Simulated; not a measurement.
# S8Ho4Ir4, PBE: a self-consistent calculation at fixed positions

Program: an electronic-structure code (development build), plane waves with its own PAW datasets. The cell is a known structure type with other elements put in, then strained and with its atoms displaced. It was generated, and needn't be a real material.

## Input

Lengths are in Å, energies in eV and positions fractional. Keys for the starting density, mixing and convergence are left out.

```yaml
crystal:
  lattice:
    - [13.342522, 0.026834, -0.056402]
    - [0.007961, 3.90512, -0.02717]
    - [-0.02644, -0.042934, 6.286749]
  atoms:
    - { symbol: S, position: [0.458041, 0.244617, 0.773378] }
    - { symbol: S, position: [0.037686, 0.775288, 0.257048] }
    - { symbol: S, position: [0.965548, 0.259562, 0.732963] }
    - { symbol: S, position: [0.538088, 0.752894, 0.231612] }
    - { symbol: Ho, position: [0.136565, 0.25237, 0.482301] }
    - { symbol: Ho, position: [0.362492, 0.748024, 0.980863] }
    - { symbol: Ho, position: [0.636078, 0.249332, 0.00329] }
    - { symbol: Ho, position: [0.866982, 0.743725, 0.499043] }
    - { symbol: Ir, position: [0.449705, 0.237071, 0.390917] }
    - { symbol: Ir, position: [0.052308, 0.736667, 0.895596] }
    - { symbol: Ir, position: [0.946938, 0.257862, 0.107121] }
    - { symbol: Ir, position: [0.553594, 0.730991, 0.61045] }
    - { symbol: S, position: [0.28782, 0.257247, 0.231836] }
    - { symbol: S, position: [0.2064, 0.740943, 0.733663] }
    - { symbol: S, position: [0.795199, 0.245103, 0.264483] }
    - { symbol: S, position: [0.704658, 0.745336, 0.768869] }
kpoints:
  mp_grid: { grid: [2, 5, 3], shift: [0.5, 0.5, 0.5] }
magnetization:
  spin_polarized: false
scf:
  occupations: { method: fermi_dirac }
  lower_state_search: "off"
hamiltonian:
  pseudopotentials: { kind: paw }
  xc: pbe
basis:
  ecutwfc: 420
```

## Result

- Free energy: -100240.1187 eV per cell, -6265.0074 eV per atom (its zero depends on the PAW datasets)
- Energy extrapolated to zero smearing: -100238.8874 eV per cell
- Valence electrons: 200
- k-points at the start of the run: 15
- Spin: not polarised

Electrons near each atom are the smooth valence density's integral over a sphere (radii in Å: S 1.32, Ho 1.40, Ir 1.40). The spheres may overlap, only waves up to 11 Å⁻¹ are summed, and the values aren't ionic charges.

| Atom | Electrons |
|---|---|
| S 1 | 5.53 |
| S 2 | 5.64 |
| S 3 | 5.57 |
| S 4 | 5.53 |
| Ho 5 | 19.09 |
| Ho 6 | 19.08 |
| Ho 7 | 19.09 |
| Ho 8 | 19.07 |
| Ir 9 | 15.96 |
| Ir 10 | 16.10 |
| Ir 11 | 16.10 |
| Ir 12 | 16.04 |
| S 13 | 5.49 |
| S 14 | 5.56 |
| S 15 | 5.60 |
| S 16 | 5.60 |

Long-wave Fourier components of the smooth valence density, as its integral over the cell times exp(-iG·r), in electrons:

| h k l | d, Å | Re | Im |
|---|---|---|---|
| 1 0 0 | 13.342 | 0.59 | -0.36 |
| 2 0 0 | 6.671 | 37.9 | -0.63 |
| 0 0 1 | 6.286 | 1.19 | -0.48 |
| 1 0 -1 | 5.705 | -7.84 | 2.93 |
| 1 0 1 | 5.668 | -6.67 | -3.05 |
| 2 0 -1 | 4.594 | -17.8 | -0.01 |
| 2 0 1 | 4.556 | 17.0 | -0.22 |
| 3 0 0 | 4.447 | 0.48 | 2.00 |
| 0 1 0 | 3.905 | -2.91 | -0.16 |
| 1 1 0 | 3.752 | -1.19 | -0.36 |
| 1 -1 0 | 3.744 | -1.54 | -0.75 |
| 3 0 -1 | 3.645 | 70.1 | -4.89 |
| 3 0 1 | 3.616 | 71.0 | 2.82 |
| 2 1 0 | 3.376 | -19.7 | 1.05 |

This state isn't known to be the ground state.
